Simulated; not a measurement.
# CeSi2Pd2, a composed functional: a self-consistent calculation at fixed positions

Program: an electronic-structure code (development build), plane waves with its own PAW datasets. The cell is a known structure type with other elements put in, at an estimated volume. It was generated, and needn't be a real material.

## Input

Lengths are in Å, energies in eV and positions fractional. Keys for the starting density, mixing and convergence are left out.

```yaml
crystal:
  lattice:
    - [0.0, 4.21410778, 0.0]
    - [4.21410778, 0.0, 0.0]
    - [2.10705389, 2.10705389, -4.9948189]
  atoms:
    - { symbol: Ce, position: [0.0, 0.0, 0.0] }
    - { symbol: Si, position: [0.375, 0.375, 0.25] }
    - { symbol: Si, position: [0.625, 0.625, 0.75] }
    - { symbol: Pd, position: [0.75, 0.25, 0.5] }
    - { symbol: Pd, position: [0.25, 0.75, 0.5] }
kpoints:
  mp_grid: { grid: [5, 5, 4], shift: [0.5, 0.5, 0.5] }
magnetization:
  spin_polarized: false
scf:
  occupations: { method: fermi_dirac, width: 0.0792 }
  lower_state_search: standard
hamiltonian:
  pseudopotentials: { kind: paw }
  xc: { exchange: r2scan, correlation: pbe }
basis:
  ecutwfc: 500
```

## Result

- Free energy: -21842.0720 eV per cell, -4368.4144 eV per atom (its zero depends on the PAW datasets)
- Energy extrapolated to zero smearing: -21842.0140 eV per cell
- Valence electrons: 56
- k-points at the start of the run: 30
- Spin: not polarised

Electrons near each atom are the smooth valence density's integral over a sphere (radii in Å: Ce 1.40, Si 1.40, Pd 1.40). The spheres may overlap, only waves up to 11 Å⁻¹ are summed, and the values aren't ionic charges.

| Atom | Electrons |
|---|---|
| Ce 1 | 9.23 |
| Si 2 | 3.65 |
| Si 3 | 3.65 |
| Pd 4 | 17.59 |
| Pd 5 | 17.59 |

Long-wave Fourier components of the smooth valence density, as its integral over the cell times exp(-iG·r), in electrons:

| h k l | d, Å | Re | Im |
|---|---|---|---|
| 0 0 1 | 4.995 | -22.3 | 0.00 |
| 0 1 0 | 3.883 | 3.77 | 0.00 |
| 0 1 1 | 3.883 | 3.77 | 0.00 |
| 1 0 0 | 3.883 | 3.77 | 0.00 |
| 1 0 1 | 3.883 | 3.77 | 0.00 |
| 1 1 1 | 2.980 | -16.8 | 0.00 |
| 1 -1 0 | 2.980 | -16.8 | 0.00 |
| 0 1 2 | 2.613 | 4.30 | 0.00 |
| 0 1 -1 | 2.613 | 4.30 | 0.00 |
| 1 0 2 | 2.613 | 4.30 | 0.00 |
| 1 0 -1 | 2.613 | 4.30 | 0.00 |
| 1 1 0 | 2.559 | 23.4 | 0.00 |
| 1 1 2 | 2.559 | 23.4 | 0.00 |
| 1 -1 1 | 2.559 | 23.4 | 0.00 |

This state isn't known to be the ground state.
